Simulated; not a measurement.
# PbBi2Cl2O4, r2SCAN with spin-orbit coupling: a self-consistent calculation at fixed positions

Program: an electronic-structure code (development build), plane waves with its own PAW datasets. The cell is a crystal's, with a point defect. It was generated, and needn't be a real material.

## Input

Lengths are in Å, energies in eV and positions fractional. Keys for the starting density, mixing and convergence are left out.

```yaml
crystal:
  lattice:
    - [-5.525463, 0.019475, -0.03459]
    - [0.019295, -5.497654, -0.095253]
    - [2.80092, 0.096408, 6.215413]
  atoms:
    - { symbol: Pb, position: [0.627282, 0.250355, 0.228346] }
    - { symbol: Bi, position: [0.097565, 0.751139, 0.186728] }
    - { symbol: Bi, position: [0.902262, 0.247483, 0.824782] }
    - { symbol: Cl, position: [0.752313, 0.733244, 0.501447] }
    - { symbol: Cl, position: [0.250512, 0.260026, 0.497836] }
    - { symbol: O, position: [0.738148, 0.00642, 0.991702] }
    - { symbol: O, position: [0.259796, 0.483896, 0.999325] }
    - { symbol: O, position: [0.238723, 0.997819, 0.00094] }
    - { symbol: O, position: [0.773573, 0.490475, 0.005665] }
kpoints:
  mp_grid: { grid: [4, 4, 3], shift: [0.5, 0.0, 0.5] }
magnetization:
  noncollinear: true
  spin_orbit: true
scf:
  occupations: { method: fermi_dirac }
hamiltonian:
  pseudopotentials: { kind: paw_fr }
  xc: r2scan
total_charge: -1
basis:
  ecutwfc: 500
```

## Result

- Free energy: -41074.4100 eV per cell, -4563.8233 eV per atom (its zero depends on the PAW datasets)
- Energy extrapolated to zero smearing: -41074.3247 eV per cell
- Valence electrons: 83
- k-points at the start of the run: 24
- Spin: spinor wavefunctions, with every site's spin moment under 0.01 μB

Electrons near each atom are the smooth valence density's integral over a sphere (radii in Å: Pb 1.40, Bi 1.40, Cl 1.28, O 0.95). The spheres may overlap, only waves up to 11 Å⁻¹ are summed, and the values aren't ionic charges.

| Atom | Electrons |
|---|---|
| Pb 1 | 11.88 |
| Bi 2 | 12.73 |
| Bi 3 | 12.87 |
| Cl 4 | 6.21 |
| Cl 5 | 6.22 |
| O 6 | 5.60 |
| O 7 | 5.59 |
| O 8 | 5.60 |
| O 9 | 5.68 |

Long-wave Fourier components of the smooth valence density, as its integral over the cell times exp(-iG·r), in electrons:

| h k l | d, Å | Re | Im |
|---|---|---|---|
| 0 0 1 | 6.195 | 22.7 | -11.7 |
| 0 1 0 | 5.495 | -0.69 | -12.1 |
| 1 0 -1 | 5.070 | 11.6 | -5.61 |
| 1 0 0 | 5.023 | 11.6 | 7.56 |
| 0 1 -1 | 4.183 | -7.87 | -3.36 |
| 0 1 1 | 4.042 | 9.58 | -2.31 |
| 1 -1 0 | 3.746 | -8.72 | -6.39 |
| 1 1 -1 | 3.740 | -5.54 | 6.86 |
| 1 -1 -1 | 3.713 | 6.03 | -6.47 |
| 1 1 0 | 3.670 | 8.13 | 6.02 |
| 1 0 -2 | 3.328 | 2.69 | -7.11 |
| 1 0 1 | 3.288 | 1.99 | 6.25 |
| 0 0 2 | 3.098 | 7.75 | -0.99 |
| 1 1 -2 | 2.877 | -27.3 | -4.70 |

This state isn't known to be the ground state.
